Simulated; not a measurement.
# Fe2, PBEsol with spin-orbit coupling: a self-consistent calculation at fixed positions

Program: an electronic-structure code (development build), plane waves with its own PAW datasets. The cell is a known structure type with other elements put in, at an estimated volume. It was generated, and needn't be a real material.

## Input

Lengths are in Å, energies in eV and positions fractional. Keys for the starting density, mixing and convergence are left out.

```yaml
crystal:
  lattice:
    - [2.495906, 0.0, 0.0]
    - [-1.247953, 2.161518, 0.0]
    - [0.0, 0.0, 4.04336772]
  atoms:
    - { symbol: Fe, position: [0.333333333, 0.666666667, 0.25], spin: 4.0, spin_axis: [0.0, 0.0, 1.0] }
    - { symbol: Fe, position: [0.666666667, 0.333333333, 0.75], spin: 4.0, spin_axis: [0.86603, 0.0, 0.5] }
kpoints:
  mp_grid: { grid: [8, 8, 5], shift: [0.0, 0.0, 0.0] }
magnetization:
  noncollinear: true
  spin_orbit: true
scf:
  occupations: { method: fermi_dirac, width: 0.0393 }
hamiltonian:
  pseudopotentials: { kind: paw_fr }
  xc: pbesol
basis:
  ecutwfc: 420
```

## Result

The moments were held by a constraint that the input above leaves out: spin_locking {"lock_directions": true}.

- Free energy: -8897.9569 eV per cell, -4448.9785 eV per atom (its zero depends on the PAW datasets)
- Energy extrapolated to zero smearing: -8897.9520 eV per cell
- Valence electrons: 32
- k-points at the start of the run: 180
- Spin: spinor wavefunctions, with every site's spin moment under 0.01 μB

Electrons near each atom are the smooth valence density's integral over a sphere (radii in Å: Fe 1.40). The spheres may overlap, only waves up to 11 Å⁻¹ are summed, and the values aren't ionic charges.

| Atom | Electrons |
|---|---|
| Fe 1 | 16.22 |
| Fe 2 | 16.22 |

Long-wave Fourier components of the smooth valence density, as its integral over the cell times exp(-iG·r), in electrons:

| h k l | d, Å | Re | Im |
|---|---|---|---|
| 1 0 0 | 2.162 | -8.96 | 0.00 |
| 1 -1 0 | 2.162 | -8.96 | 0.00 |
| 0 1 0 | 2.162 | -8.96 | 0.00 |
| 0 0 2 | 2.022 | -16.8 | 0.00 |
| 1 0 1 | 1.906 | -13.7 | 0.00 |
| 1 0 -1 | 1.906 | 13.7 | 0.00 |
| 1 -1 1 | 1.906 | 13.7 | 0.00 |
| 1 -1 -1 | 1.906 | -13.7 | 0.00 |
| 0 1 1 | 1.906 | 13.7 | 0.00 |
| 0 1 -1 | 1.906 | -13.7 | 0.00 |
| 1 0 2 | 1.476 | 5.76 | 0.00 |
| 1 0 -2 | 1.476 | 5.76 | 0.00 |
| 1 -1 2 | 1.476 | 5.76 | 0.00 |
| 1 -1 -2 | 1.476 | 5.76 | 0.00 |
